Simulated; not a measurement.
# TlBiS2, PBE: a self-consistent calculation at fixed positions

Program: an electronic-structure code (development build), plane waves with its own PAW datasets. The cell matches entry 2209681 of the Crystallography Open Database, at 1.026 times its volume per atom.

## Input

Lengths are in Å, energies in eV and positions fractional. Keys for the starting density, mixing and convergence are left out.

```yaml
crystal:
  lattice:
    - [2.069635, 3.584708, 0.0]
    - [-2.069635, 3.584708, 0.0]
    - [0.0, -2.389805, 7.353147]
  atoms:
    - { symbol: Tl, position: [0.5, 0.5, 0.5] }
    - { symbol: Bi, position: [0.0, 0.0, 0.0] }
    - { symbol: S, position: [0.2624, 0.2624, 0.7872] }
    - { symbol: S, position: [0.7376, 0.7376, 0.2128] }
kpoints:
  mp_grid: { grid: [5, 5, 3], shift: [0.0, 0.0, 0.0] }
magnetization:
  spin_polarized: false
scf:
  occupations: { method: fermi_dirac }
  lower_state_search: "off"
hamiltonian:
  pseudopotentials: { kind: paw }
  xc: pbe
basis:
  ecutwfc: 420
```

## Result

- Free energy: -25646.5309 eV per cell, -6411.6327 eV per atom (its zero depends on the PAW datasets)
- Energy extrapolated to zero smearing: -25646.5297 eV per cell
- Valence electrons: 40
- k-points at the start of the run: 24
- Spin: not polarised

Electrons near each atom are the smooth valence density's integral over a sphere (radii in Å: Tl 1.40, Bi 1.40, S 1.32). The spheres may overlap, only waves up to 11 Å⁻¹ are summed, and the values aren't ionic charges.

| Atom | Electrons |
|---|---|
| Tl 1 | 11.15 |
| Bi 2 | 12.60 |
| S 3 | 5.22 |
| S 4 | 5.22 |

Long-wave Fourier components of the smooth valence density, as its integral over the cell times exp(-iG·r), in electrons:

| h k l | d, Å | Re | Im |
|---|---|---|---|
| 0 0 1 | 7.353 | 4.12 | 0.00 |
| 0 0 2 | 3.677 | 11.4 | 0.00 |
| 0 1 0 | 3.538 | 0.51 | 0.00 |
| 1 0 0 | 3.538 | 0.51 | 0.00 |
| 1 1 -1 | 3.538 | 0.51 | 0.00 |
| 0 1 -1 | 3.409 | 10.3 | 0.00 |
| 1 0 -1 | 3.409 | 10.3 | 0.00 |
| 1 1 0 | 3.409 | 10.3 | 0.00 |
| 0 1 1 | 3.006 | 19.8 | 0.00 |
| 1 0 1 | 3.006 | 19.8 | 0.00 |
| 1 1 -2 | 3.006 | 19.8 | 0.00 |
| 0 1 -2 | 2.782 | -0.88 | 0.00 |
| 1 0 -2 | 2.782 | -0.88 | 0.00 |
| 1 1 1 | 2.782 | -0.88 | 0.00 |

This state isn't known to be the ground state.
